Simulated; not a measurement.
# NiCl, r2SCAN: a self-consistent calculation at fixed positions

Program: an electronic-structure code (development build), plane waves with its own PAW datasets. The cell is a known structure type with other elements put in, then strained and with its atoms displaced. It was generated, and needn't be a real material.

## Input

Lengths are in Å, energies in eV and positions fractional. Keys for the starting density, mixing and convergence are left out.

```yaml
crystal:
  lattice:
    - [0.031524, 2.67331, 2.677147]
    - [2.753059, 0.044736, 2.663936]
    - [2.823098, 2.730138, -0.025304]
  atoms:
    - { symbol: Ni, position: [0.976562, 0.963786, 0.088718] }
    - { symbol: Cl, position: [0.492528, 0.499181, 0.531921] }
kpoints:
  mp_grid: { grid: [6, 6, 6], shift: [0.5, 0.5, 0.0] }
magnetization:
  spin_polarized: false
scf:
  occupations: { method: fermi_dirac }
  lower_state_search: "off"
hamiltonian:
  pseudopotentials: { kind: paw }
  xc: r2scan
basis:
  ecutwfc: 500
```

## Result

- Free energy: -6928.3765 eV per cell, -3464.1882 eV per atom (its zero depends on the PAW datasets)
- Energy extrapolated to zero smearing: -6928.3129 eV per cell
- Valence electrons: 25
- k-points at the start of the run: 108
- Spin: not polarised

Electrons near each atom are the smooth valence density's integral over a sphere (radii in Å: Ni 1.38, Cl 1.28). The spheres may overlap, only waves up to 11 Å⁻¹ are summed, and the values aren't ionic charges.

| Atom | Electrons |
|---|---|
| Ni 1 | 16.99 |
| Cl 2 | 6.18 |

Long-wave Fourier components of the smooth valence density, as its integral over the cell times exp(-iG·r), in electrons:

| h k l | d, Å | Re | Im |
|---|---|---|---|
| 0 0 1 | 3.188 | 8.16 | -6.67 |
| 1 1 1 | 3.148 | 10.0 | -1.98 |
| 1 0 0 | 3.101 | 10.0 | 1.86 |
| 0 1 0 | 3.081 | 9.82 | 3.11 |
| 0 1 1 | 2.771 | 15.4 | -4.84 |
| 1 1 0 | 2.683 | 14.9 | 4.89 |
| 1 0 1 | 2.678 | 14.7 | -5.59 |
| 1 1 2 | 1.962 | 8.94 | -7.52 |
| 1 0 -1 | 1.941 | 9.10 | 7.04 |
| 1 2 1 | 1.914 | 11.4 | 0.30 |
| 0 1 -1 | 1.899 | 8.31 | 7.46 |
| 2 1 1 | 1.891 | 11.3 | -0.47 |
| 1 -1 0 | 1.891 | 11.2 | -0.77 |
| 0 1 2 | 1.685 | 5.20 | -6.85 |

This state isn't known to be the ground state.
